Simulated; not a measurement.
# Se4As4I4, r2SCAN: a self-consistent calculation at fixed positions

Program: an electronic-structure code (development build), plane waves with its own PAW datasets. The cell is a crystal's, with a point defect. It was generated, and needn't be a real material.

## Input

Lengths are in Å, energies in eV and positions fractional. Keys for the starting density, mixing and convergence are left out.

```yaml
crystal:
  lattice:
    - [9.071143, -0.092324, 0.139516]
    - [-0.043755, 4.117572, -0.018712]
    - [-0.523129, -0.036674, 9.706088]
  atoms:
    - { symbol: Se, position: [0.096161, 0.035956, 0.164982] }
    - { symbol: As, position: [0.40459, 0.550382, 0.316305] }
    - { symbol: Se, position: [0.912043, 0.955912, 0.813399] }
    - { symbol: Se, position: [0.59618, 0.488776, 0.669614] }
    - { symbol: I, position: [0.254302, 0.477311, 0.913792] }
    - { symbol: I, position: [0.226987, 0.992994, 0.566135] }
    - { symbol: I, position: [0.739822, 0.49543, 0.076729] }
    - { symbol: I, position: [0.776935, 0.990012, 0.433637] }
    - { symbol: Se, position: [0.351659, 0.146378, 0.147707] }
    - { symbol: As, position: [0.151277, 0.671802, 0.365108] }
    - { symbol: As, position: [0.650372, 0.843664, 0.879881] }
    - { symbol: As, position: [0.877871, 0.375127, 0.629962] }
kpoints:
  mp_grid: { grid: [2, 5, 2], shift: [0.5, 0.5, 0.0] }
magnetization:
  spin_polarized: false
scf:
  occupations: { method: fermi_dirac, width: 0.0205 }
  lower_state_search: "off"
hamiltonian:
  pseudopotentials: { kind: paw }
  xc: r2scan
basis:
  ecutwfc: 500
```

## Result

- Free energy: -71482.5684 eV per cell, -5956.8807 eV per atom (its zero depends on the PAW datasets)
- Energy extrapolated to zero smearing: -71482.5684 eV per cell
- Valence electrons: 192
- k-points at the start of the run: 10
- Spin: not polarised

Electrons near each atom are the smooth valence density's integral over a sphere (radii in Å: Se 1.40, As 1.40, I 1.40). The spheres may overlap, only waves up to 11 Å⁻¹ are summed, and the values aren't ionic charges.

| Atom | Electrons |
|---|---|
| Se 1 | 14.95 |
| As 2 | 13.99 |
| Se 3 | 14.94 |
| Se 4 | 14.87 |
| I 5 | 15.05 |
| I 6 | 15.13 |
| I 7 | 15.11 |
| I 8 | 15.09 |
| Se 9 | 14.99 |
| As 10 | 14.09 |
| As 11 | 13.86 |
| As 12 | 13.79 |

Long-wave Fourier components of the smooth valence density, as the integral over the cell of the density times exp(-iG·r), in electrons:

| h k l | d, Å | Re | Im |
|---|---|---|---|
| 0 0 1 | 9.713 | -0.51 | -0.63 |
| 1 0 0 | 9.064 | 5.82 | -2.50 |
| 1 0 -1 | 6.758 | 26.7 | -3.50 |
| 1 0 1 | 6.503 | -40.5 | 3.62 |
| 0 0 2 | 4.856 | -4.47 | -3.77 |
| 2 0 0 | 4.532 | -42.5 | -0.29 |
| 1 0 -2 | 4.351 | 0.45 | 5.20 |
| 1 0 2 | 4.213 | 3.42 | 4.44 |
| 2 0 -1 | 4.169 | -4.24 | -7.49 |
| 0 1 0 | 4.117 | 1.09 | 4.40 |
| 2 0 1 | 4.048 | 0.18 | 1.06 |
| 0 1 -1 | 3.802 | -2.08 | -0.01 |
| 0 1 1 | 3.779 | -5.10 | -8.35 |
| 1 -1 0 | 3.779 | 30.8 | -2.58 |

This state isn't known to be the ground state.
